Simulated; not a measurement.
# Dy2Pd2, r2SCAN: a self-consistent calculation at fixed positions

Program: an electronic-structure code (development build), plane waves with its own PAW datasets. The system is an isolated atom, molecule or cluster in a periodic box.

## Input

Lengths are in Å, energies in eV and positions fractional. Keys for the starting density, mixing and convergence are left out.

```yaml
crystal:
  lattice:
    - [13.270117, 0.0, 0.0]
    - [0.0, 13.419148, 0.0]
    - [0.0, 0.0, 16.608429]
  atoms:
    - { symbol: Dy, position: [0.446904671, 0.591225337, 0.517193468], spin: 5 }
    - { symbol: Pd, position: [0.413365459, 0.487401025, 0.669721445], spin: 1 }
    - { symbol: Pd, position: [0.554984168, 0.408774663, 0.480874003], spin: 1 }
    - { symbol: Dy, position: [0.586634541, 0.513571361, 0.330278555], spin: 5 }
kpoints:
  mp_grid: { grid: [1, 1, 1], shift: [0.0, 0.0, 0.0] }
magnetization:
  spin_polarized: true
scf:
  occupations: { method: fermi_dirac }
hamiltonian:
  pseudopotentials: { kind: paw }
  xc: r2scan
basis:
  ecutwfc: 500
```

## Result

- Free energy: -35200.6620 eV per cell, -8800.1655 eV per atom (its zero depends on the PAW datasets)
- Energy extrapolated to zero smearing: -35200.5260 eV per cell
- Valence electrons: 76
- k-points at the start of the run: 1
- Spin: collinear
- Total spin moment of the cell: about 9.8 μB

Electrons near each atom are the smooth valence density's integral over a sphere (radii in Å: Dy 1.40, Pd 1.40). The spheres may overlap, only waves up to 11 Å⁻¹ are summed, and the values aren't ionic charges. The spin moments are the program's own, from other spheres that don't overlap.

| Atom | Electrons | Spin moment, μB |
|---|---|---|
| Dy 1 | 17.72 | 4.49 |
| Pd 2 | 17.04 | 0.00 |
| Pd 3 | 17.10 | 0.04 |
| Dy 4 | 17.72 | 4.40 |

Long-wave Fourier components of the smooth valence density, as its integral over the cell times exp(-iG·r), in electrons:

| h k l | d, Å | Re | Im |
|---|---|---|---|
| 0 0 1 | 16.608 | -55.1 | -1.34 |
| 0 1 0 | 13.419 | -67.9 | 0.98 |
| 1 0 0 | 13.270 | -66.4 | 0.48 |
| 0 1 1 | 10.438 | 48.3 | 0.40 |
| 0 1 -1 | 10.438 | 47.6 | -1.88 |
| 1 0 1 | 10.367 | 66.8 | 0.99 |
| 1 0 -1 | 10.367 | 31.3 | -1.22 |
| 1 1 0 | 9.436 | 64.1 | -1.38 |
| 1 -1 0 | 9.436 | 54.2 | 0.43 |
| 0 0 2 | 8.304 | 15.6 | 1.25 |
| 1 1 1 | 8.204 | -65.2 | -0.01 |
| 1 1 -1 | 8.204 | -30.9 | 1.72 |
| 1 -1 1 | 8.204 | -53.9 | -1.59 |
| 1 -1 -1 | 8.204 | -20.1 | 0.45 |

This state isn't known to be the ground state.
